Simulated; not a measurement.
# Sb2Na2Ti2O, r2SCAN: a self-consistent calculation at fixed positions

Program: an electronic-structure code (development build), plane waves with its own PAW datasets. The cell is a slab in vacuum. It was generated, and needn't be a real material.

## Input

Lengths are in Å, energies in eV and positions fractional. Keys for the starting density, mixing and convergence are left out.

```yaml
crystal:
  lattice:
    - [4.277156, 0.0, 0.0]
    - [-0.175309, 4.248377, 0.0]
    - [0.0, 0.0, 21.09407729]
  atoms:
    - { symbol: Sb, position: [0.227657, 0.25101, 0.40814751] }
    - { symbol: Sb, position: [0.193925, 0.273844, 0.59506629] }
    - { symbol: Na, position: [0.674105, 0.796503, 0.63922871] }
    - { symbol: Na, position: [0.713197, 0.752593, 0.36077129] }
    - { symbol: Ti, position: [0.686518, 0.295162, 0.50800649] }
    - { symbol: Ti, position: [0.22733, 0.808976, 0.49913549] }
    - { symbol: O, position: [0.684189, 0.770505, 0.50770708] }
kpoints:
  mp_grid: { grid: [4, 4, 1], shift: [0.5, 0.0, 0.0] }
magnetization:
  spin_polarized: false
scf:
  occupations: { method: fermi_dirac }
hamiltonian:
  pseudopotentials: { kind: paw }
  xc: r2scan
basis:
  ecutwfc: 500
efield:
  axis: 3
  dipole_correction: true
```

## Result

- Free energy: -21557.9607 eV per cell, -3079.7087 eV per atom (its zero depends on the PAW datasets)
- Energy extrapolated to zero smearing: -21557.8988 eV per cell
- Valence electrons: 78
- k-points at the start of the run: 8
- Spin: not polarised

Electrons near each atom are the smooth valence density's integral over a sphere (radii in Å: Sb 1.40, Na 1.40, Ti 1.40, O 0.95). The spheres may overlap, only waves up to 11 Å⁻¹ are summed, and the values aren't ionic charges.

| Atom | Electrons |
|---|---|
| Sb 1 | 13.27 |
| Sb 2 | 13.31 |
| Na 3 | 8.24 |
| Na 4 | 8.21 |
| Ti 5 | 10.94 |
| Ti 6 | 10.98 |
| O 7 | 5.72 |

Long-wave Fourier components of the smooth valence density, as its integral over the cell times exp(-iG·r), in electrons:

| h k l | d, Å | Re | Im |
|---|---|---|---|
| 0 0 1 | 21.094 | -65.8 | 1.07 |
| 0 0 2 | 10.547 | 36.6 | -1.81 |
| 0 0 3 | 7.031 | -7.39 | 2.11 |
| 0 0 4 | 5.274 | -7.47 | -2.12 |
| 1 0 0 | 4.274 | -3.94 | -4.11 |
| 0 1 0 | 4.248 | 1.93 | -3.28 |
| 0 0 5 | 4.219 | 4.44 | 2.14 |
| 1 0 1 | 4.188 | 2.70 | 4.93 |
| 1 0 -1 | 4.188 | 3.42 | 5.43 |
| 0 1 1 | 4.165 | -0.85 | 4.99 |
| 0 1 -1 | 4.165 | -2.02 | 3.95 |
| 1 0 2 | 3.961 | -0.26 | -6.33 |
| 1 0 -2 | 3.961 | -2.47 | -6.52 |
| 0 1 2 | 3.941 | -0.39 | -6.24 |

This state isn't known to be the ground state.
